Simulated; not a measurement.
# Ca2Ge2, PBEsol: a self-consistent calculation at fixed positions

Program: an electronic-structure code (development build), plane waves with its own PAW datasets. The cell is a known structure type with other elements put in, then strained and with its atoms displaced. It was generated, and needn't be a real material.

## Input

Lengths are in Å, energies in eV and positions fractional. Keys for the starting density, mixing and convergence are left out.

```yaml
crystal:
  lattice:
    - [4.623635, -0.004825, 0.014559]
    - [2.317517, -5.458153, 0.007074]
    - [-0.012624, -0.00015, -4.003732]
  atoms:
    - { symbol: Ca, position: [0.093787, 0.687702, 0.775826] }
    - { symbol: Ca, position: [0.858331, 0.278214, 0.296394] }
    - { symbol: Ge, position: [0.435394, 0.14565, 0.757744] }
    - { symbol: Ge, position: [0.547537, 0.87992, 0.264675] }
kpoints:
  mp_grid: { grid: [4, 4, 5], shift: [0.5, 0.5, 0.0] }
magnetization:
  spin_polarized: false
scf:
  occupations: { method: fermi_dirac }
  lower_state_search: "off"
hamiltonian:
  pseudopotentials: { kind: paw }
  xc: pbesol
basis:
  ecutwfc: 420
```

## Result

- Free energy: -12096.9692 eV per cell, -3024.2423 eV per atom (its zero depends on the PAW datasets)
- Energy extrapolated to zero smearing: -12096.9427 eV per cell
- Valence electrons: 48
- k-points at the start of the run: 40
- Spin: not polarised

Electrons near each atom are the smooth valence density's integral over a sphere (radii in Å: Ca 1.40, Ge 1.40). The spheres may overlap, only waves up to 11 Å⁻¹ are summed, and the values aren't ionic charges.

| Atom | Electrons |
|---|---|
| Ca 1 | 8.45 |
| Ca 2 | 8.46 |
| Ge 3 | 13.06 |
| Ge 4 | 13.03 |

Long-wave Fourier components of the smooth valence density, as its integral over the cell times exp(-iG·r), in electrons:

| h k l | d, Å | Re | Im |
|---|---|---|---|
| 0 1 0 | 5.456 | 12.0 | -1.82 |
| 1 1 0 | 4.260 | -14.2 | 2.15 |
| 1 0 0 | 4.254 | -11.0 | 0.44 |
| 0 0 1 | 4.004 | -1.36 | 0.23 |
| 0 1 1 | 3.228 | 3.61 | -0.90 |
| 0 1 -1 | 3.228 | -4.51 | 3.96 |
| 1 1 -1 | 2.926 | 17.7 | 4.82 |
| 1 0 -1 | 2.924 | -13.5 | -3.65 |
| 1 1 1 | 2.909 | -18.5 | 0.51 |
| 1 0 1 | 2.907 | 13.8 | -0.65 |
| 1 2 0 | 2.862 | -14.6 | -3.28 |
| 1 -1 0 | 2.856 | -16.0 | -1.32 |
| 0 2 0 | 2.728 | -10.4 | -1.54 |
| 1 2 -1 | 2.332 | 17.6 | 0.54 |

This state isn't known to be the ground state.
